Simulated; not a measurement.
# Cl2O2Sc2, HSE06: a self-consistent calculation at fixed positions

Program: an electronic-structure code (development build), plane waves with its own PAW datasets. The cell is a known structure type with other elements put in, at an estimated volume. It was generated, and needn't be a real material.

## Input

Lengths are in Å, energies in eV and positions fractional. Keys for the starting density, mixing and convergence are left out.

```yaml
crystal:
  lattice:
    - [3.422208, 0.0, 0.0]
    - [0.0, 3.811417, 0.0]
    - [0.0, 0.0, 8.385638]
  atoms:
    - { symbol: Cl, position: [0.25, 0.25, 0.16758] }
    - { symbol: Cl, position: [0.75, 0.75, 0.83242] }
    - { symbol: O, position: [0.75, 0.75, 0.4679] }
    - { symbol: O, position: [0.25, 0.25, 0.5321] }
    - { symbol: Sc, position: [0.75, 0.25, 0.39341] }
    - { symbol: Sc, position: [0.25, 0.75, 0.60659] }
kpoints:
  mp_grid: { grid: [4, 3, 1], shift: [0, 0, 0] }
magnetization:
  spin_polarized: false
scf:
  occupations: { method: fermi_dirac }
hamiltonian:
  pseudopotentials: { kind: paw }
  xc: hse06
basis:
  ecutwfc: 420
```

## Result

The hybrid ran on the mesh above. Its free energy and density were then corrected to a 5×5×2 mesh, by adding the change that a PBE run showed between the two meshes.

- Free energy: -7580.0795 eV per cell, -1263.3466 eV per atom (its zero depends on the PAW datasets)
- Valence electrons: 48
- k-points at the start of the run: 6
- Spin: not polarised

Electrons near each atom are the smooth valence density's integral over a sphere (radii in Å: Cl 1.28, O 0.95, Sc 1.40). The spheres may overlap, only waves up to 11 Å⁻¹ are summed, and the values aren't ionic charges.

| Atom | Electrons |
|---|---|
| Cl 1 | 6.26 |
| Cl 2 | 6.26 |
| O 3 | 5.88 |
| O 4 | 5.88 |
| Sc 5 | 10.09 |
| Sc 6 | 10.09 |

Long-wave Fourier components of the smooth valence density, as its integral over the cell times exp(-iG·r), in electrons:

| h k l | d, Å | Re | Im |
|---|---|---|---|
| 0 0 1 | 8.386 | -20.5 | 0.00 |
| 0 0 2 | 4.193 | 8.24 | 0.00 |
| 0 1 1 | 3.470 | -14.0 | 0.00 |
| 0 1 -1 | 3.470 | 14.0 | 0.00 |
| 1 0 1 | 3.168 | 3.25 | 0.00 |
| 1 0 -1 | 3.168 | -3.25 | 0.00 |
| 0 1 2 | 2.820 | 2.75 | 0.00 |
| 0 1 -2 | 2.820 | -2.75 | 0.00 |
| 0 0 3 | 2.795 | -8.63 | 0.00 |
| 1 0 2 | 2.651 | -19.1 | 0.00 |
| 1 0 -2 | 2.651 | 19.1 | 0.00 |
| 1 1 0 | 2.546 | -2.66 | 0.00 |
| 1 -1 0 | 2.546 | 2.66 | 0.00 |
| 1 1 1 | 2.437 | -2.76 | 0.00 |

This state isn't known to be the ground state.
